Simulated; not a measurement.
# Pb2Ge2Se8Ag2, a composed functional: a self-consistent calculation at fixed positions

Program: an electronic-structure code (development build), plane waves with its own PAW datasets. The cell is a known structure type with other elements put in, then strained and with its atoms displaced. It was generated, and needn't be a real material.

## Input

Lengths are in Å, energies in eV and positions fractional. Keys for the starting density, mixing and convergence are left out.

```yaml
crystal:
  lattice:
    - [-10.458039, 0.071768, -0.00073]
    - [0.035693, -5.296827, 3.235846]
    - [-0.03524, 5.289603, 3.224342]
  atoms:
    - { symbol: Pb, position: [0.50013, 0.655675, 0.642688] }
    - { symbol: Pb, position: [0.001253, 0.647106, 0.650264] }
    - { symbol: Ge, position: [0.250281, 0.937719, 0.376693] }
    - { symbol: Ge, position: [0.747813, 0.373403, 0.93775] }
    - { symbol: Se, position: [0.247841, 0.335556, 0.454187] }
    - { symbol: Se, position: [0.745837, 0.459878, 0.338308] }
    - { symbol: Se, position: [0.426369, 0.707187, 0.171993] }
    - { symbol: Se, position: [0.576788, 0.17562, 0.711884] }
    - { symbol: Se, position: [0.073676, 0.709469, 0.175307] }
    - { symbol: Se, position: [0.923455, 0.167501, 0.707715] }
    - { symbol: Se, position: [0.749528, 0.752177, 0.924237] }
    - { symbol: Se, position: [0.251248, 0.929583, 0.7558] }
    - { symbol: Ag, position: [0.243624, 0.368723, 0.03655] }
    - { symbol: Ag, position: [0.747612, 0.039284, 0.372578] }
kpoints:
  mp_grid: { grid: [2, 3, 3], shift: [0.0, 0.0, 0.5] }
magnetization:
  spin_polarized: false
scf:
  occupations: { method: fermi_dirac }
  lower_state_search: "off"
hamiltonian:
  pseudopotentials: { kind: paw }
  xc: { exchange: b88, correlation: vwn5 }
basis:
  ecutwfc: 420
```

## Result

- Free energy: -92257.6333 eV per cell, -6589.8309 eV per atom (its zero depends on the PAW datasets)
- Energy extrapolated to zero smearing: -92257.5093 eV per cell
- Valence electrons: 222
- k-points at the start of the run: 10
- Spin: not polarised

Electrons near each atom are the smooth valence density's integral over a sphere (radii in Å: Pb 1.40, Ge 1.40, Se 1.40, Ag 1.40). The spheres may overlap, only waves up to 11 Å⁻¹ are summed, and the values aren't ionic charges.

| Atom | Electrons |
|---|---|
| Pb 1 | 11.88 |
| Pb 2 | 11.87 |
| Ge 3 | 13.32 |
| Ge 4 | 13.37 |
| Se 5 | 15.10 |
| Se 6 | 15.10 |
| Se 7 | 15.08 |
| Se 8 | 15.15 |
| Se 9 | 15.11 |
| Se 10 | 15.10 |
| Se 11 | 15.13 |
| Se 12 | 15.15 |
| Ag 13 | 18.14 |
| Ag 14 | 18.13 |

Long-wave Fourier components of the smooth valence density, as its integral over the cell times exp(-iG·r), in electrons:

| h k l | d, Å | Re | Im |
|---|---|---|---|
| 1 0 0 | 10.457 | -0.10 | 0.44 |
| 0 1 0 | 5.520 | -7.31 | 4.78 |
| 0 0 1 | 5.509 | -8.29 | 5.04 |
| 0 1 -1 | 5.293 | -37.7 | -1.82 |
| 2 0 0 | 5.229 | -57.8 | -3.26 |
| 1 -1 0 | 4.896 | -12.0 | -1.33 |
| 1 0 1 | 4.888 | -12.2 | 1.47 |
| 1 1 0 | 4.867 | 11.7 | -2.29 |
| 1 0 -1 | 4.860 | 13.2 | 1.01 |
| 1 -1 1 | 4.748 | 18.3 | -0.91 |
| 1 1 -1 | 4.697 | -18.5 | -0.09 |
| 2 -1 0 | 3.810 | -5.67 | -28.6 |
| 2 0 1 | 3.806 | -8.11 | 27.6 |
| 2 1 0 | 3.783 | -9.14 | 32.5 |

This state isn't known to be the ground state.
